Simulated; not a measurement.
# NbAl3, HSE06: a self-consistent calculation at fixed positions

Program: an electronic-structure code (development build), plane waves with its own PAW datasets. The cell is a known structure type with other elements put in, then strained and with its atoms displaced. It was generated, and needn't be a real material.

## Input

Lengths are in Å, energies in eV and positions fractional. Keys for the starting density, mixing and convergence are left out.

```yaml
crystal:
  lattice:
    - [-0.011684, 3.909396, -0.018264]
    - [3.903193, -0.011684, -0.006671]
    - [1.95317, 1.96916, -4.314992]
  atoms:
    - { symbol: Nb, position: [0.512393, 0.468568, 0.982046] }
    - { symbol: Al, position: [0.966319, 0.960191, 0.994351] }
    - { symbol: Al, position: [0.741031, 0.225675, 0.482798] }
    - { symbol: Al, position: [0.29662, 0.761909, 0.468983] }
kpoints:
  mp_grid: { grid: [3, 3, 3], shift: [0, 0, 0] }
magnetization:
  spin_polarized: false
scf:
  occupations: { method: fermi_dirac }
hamiltonian:
  pseudopotentials: { kind: paw }
  xc: hse06
basis:
  ecutwfc: 420
```

## Result

The hybrid ran on the mesh above. Its free energy and density were then corrected to a 5×5×4 mesh, by adding the change that a PBE run showed between the two meshes.

- Free energy: -6169.5118 eV per cell, -1542.3780 eV per atom (its zero depends on the PAW datasets)
- Valence electrons: 22
- k-points at the start of the run: 14
- Spin: not polarised

Electrons near each atom are the smooth valence density's integral over a sphere (radii in Å: Nb 1.40, Al 1.40). The spheres may overlap, only waves up to 11 Å⁻¹ are summed, and the values aren't ionic charges.

| Atom | Electrons |
|---|---|
| Nb 1 | 11.41 |
| Al 2 | 2.29 |
| Al 3 | 2.26 |
| Al 4 | 2.28 |

Long-wave Fourier components of the smooth valence density, as its integral over the cell times exp(-iG·r), in electrons:

| h k l | d, Å | Re | Im |
|---|---|---|---|
| 0 0 1 | 4.302 | 7.85 | 0.66 |
| 1 0 1 | 3.572 | -6.95 | -0.01 |
| 0 1 1 | 3.559 | -6.98 | -2.24 |
| 0 1 0 | 3.550 | -6.81 | -1.36 |
| 1 0 0 | 3.547 | -7.50 | 0.89 |
| 1 -1 0 | 2.770 | 5.57 | -1.58 |
| 1 1 1 | 2.754 | 5.59 | 1.54 |
| 1 -1 1 | 2.334 | 4.75 | -0.77 |
| 1 1 2 | 2.329 | 4.50 | 1.61 |
| 1 -1 -1 | 2.325 | 4.43 | -1.80 |
| 1 0 2 | 2.323 | -4.58 | -0.66 |
| 0 1 2 | 2.315 | -4.18 | -1.88 |
| 1 1 0 | 2.310 | 4.63 | 0.55 |
| 0 1 -1 | 2.308 | -4.57 | -0.36 |

This state isn't known to be the ground state.
